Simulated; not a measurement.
# CsTl3Zn4, r2SCANh: a self-consistent calculation at fixed positions

Program: an electronic-structure code (development build), plane waves with its own PAW datasets. The cell is a known structure type with other elements put in, at an estimated volume. It was generated, and needn't be a real material.

## Input

Lengths are in Å, energies in eV and positions fractional. Keys for the starting density, mixing and convergence are left out.

```yaml
crystal:
  lattice:
    - [4.398854, 0.0, 0.0]
    - [0.0, 4.398854, 0.0]
    - [0.0, 0.0, 11.125646]
  atoms:
    - { symbol: Cs, position: [0.0, 0.0, 0.5] }
    - { symbol: Tl, position: [0.5, 0.5, 0.27771] }
    - { symbol: Tl, position: [0.5, 0.5, 0.72229] }
    - { symbol: Tl, position: [0.0, 0.0, 0.0] }
    - { symbol: Zn, position: [0.0, 0.5, 0.15339] }
    - { symbol: Zn, position: [0.5, 0.0, 0.15339] }
    - { symbol: Zn, position: [0.0, 0.5, 0.84661] }
    - { symbol: Zn, position: [0.5, 0.0, 0.84661] }
kpoints:
  mp_grid: { grid: [3, 3, 1], shift: [0, 0, 0] }
magnetization:
  spin_polarized: false
scf:
  occupations: { method: fermi_dirac }
hamiltonian:
  pseudopotentials: { kind: paw }
  xc: r2scanh
basis:
  ecutwfc: 500
```

## Result

The hybrid ran on the mesh above. Its free energy and density were then corrected to a 4×4×2 mesh, by adding the change that an r2SCAN run showed between the two meshes.

- Free energy: -53357.1852 eV per cell, -6669.6481 eV per atom (its zero depends on the PAW datasets)
- Valence electrons: 96
- k-points at the start of the run: 3
- Spin: not polarised

Electrons near each atom are the smooth valence density's integral over a sphere (radii in Å: Cs 1.40, Tl 1.40, Zn 1.40). The spheres may overlap, only waves up to 11 Å⁻¹ are summed, and the values aren't ionic charges.

| Atom | Electrons |
|---|---|
| Cs 1 | 6.71 |
| Tl 2 | 11.44 |
| Tl 3 | 11.44 |
| Tl 4 | 11.41 |
| Zn 5 | 11.24 |
| Zn 6 | 11.24 |
| Zn 7 | 11.24 |
| Zn 8 | 11.24 |

Long-wave Fourier components of the smooth valence density, as its integral over the cell times exp(-iG·r), in electrons:

| h k l | d, Å | Re | Im |
|---|---|---|---|
| 0 0 1 | 11.126 | 26.4 | 0.00 |
| 0 0 2 | 5.563 | -18.0 | 0.00 |
| 0 1 0 | 4.399 | -4.38 | 0.00 |
| 1 0 0 | 4.399 | -4.38 | 0.00 |
| 0 1 1 | 4.091 | 7.45 | 0.00 |
| 0 1 -1 | 4.091 | 7.45 | 0.00 |
| 1 0 1 | 4.091 | 7.45 | 0.00 |
| 1 0 -1 | 4.091 | 7.45 | 0.00 |
| 0 0 3 | 3.708 | -23.5 | 0.00 |
| 0 1 2 | 3.450 | 26.5 | 0.00 |
| 0 1 -2 | 3.450 | 26.5 | 0.00 |
| 1 0 2 | 3.450 | 26.5 | 0.00 |
| 1 0 -2 | 3.450 | 26.5 | 0.00 |
| 1 1 0 | 3.111 | -9.60 | 0.00 |

This state isn't known to be the ground state.
